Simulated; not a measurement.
# O2, r2SCAN: a self-consistent calculation at fixed positions

Program: an electronic-structure code (development build), plane waves with its own PAW datasets. The system is an isolated atom, molecule or cluster in a periodic box.

## Input

Lengths are in Å, energies in eV and positions fractional. Keys for the starting density, mixing and convergence are left out.

```yaml
crystal:
  lattice:
    - [9.765247, 0.0, 0.0]
    - [0.0, 9.099697, 0.0]
    - [0.0, 0.0, 9.324887]
  atoms:
    - { symbol: O, position: [0.138296, 0.256337, 0.997972] }
    - { symbol: O, position: [0.262221, 0.29666, 0.075644] }
kpoints:
  mp_grid: { grid: [1, 1, 1], shift: [0.0, 0.0, 0.0] }
magnetization:
  spin_polarized: false
scf:
  occupations: { method: methfessel_paxton, width: 0.2047 }
  lower_state_search: "off"
hamiltonian:
  pseudopotentials: { kind: paw }
  xc: r2scan
basis:
  ecutwfc: 500
```

## Result

- Free energy: -1128.9965 eV per cell, -564.4982 eV per atom (its zero depends on the PAW datasets)
- Energy extrapolated to zero smearing: -1128.9676 eV per cell
- Valence electrons: 12
- k-points at the start of the run: 1
- Spin: not polarised

Electrons near each atom are the smooth valence density's integral over a sphere (radii in Å: O 0.95). The spheres may overlap, only waves up to 11 Å⁻¹ are summed, and the values aren't ionic charges.

| Atom | Electrons |
|---|---|
| O 1 | 5.34 |
| O 2 | 5.34 |

Long-wave Fourier components of the smooth valence density, as its integral over the cell times exp(-iG·r), in electrons:

| h k l | d, Å | Re | Im |
|---|---|---|---|
| 1 0 0 | 9.765 | 3.29 | -10.2 |
| 0 0 1 | 9.325 | 10.9 | -2.57 |
| 0 1 0 | 9.100 | -1.89 | -11.3 |
| 1 0 1 | 6.744 | 0.73 | -8.95 |
| 1 0 -1 | 6.744 | 5.69 | -9.41 |
| 1 1 0 | 6.657 | -9.56 | -1.41 |
| 1 -1 0 | 6.657 | 9.52 | 4.94 |
| 0 1 1 | 6.513 | -4.00 | -9.51 |
| 0 1 -1 | 6.513 | 0.71 | -11.0 |
| 1 1 1 | 5.418 | -7.72 | 0.66 |
| 1 1 -1 | 5.418 | -9.56 | -3.79 |
| 1 -1 1 | 5.418 | 9.06 | 2.29 |
| 1 -1 -1 | 5.418 | 8.09 | 6.96 |
| 2 0 0 | 4.883 | -6.02 | -4.34 |

This state isn't known to be the ground state.
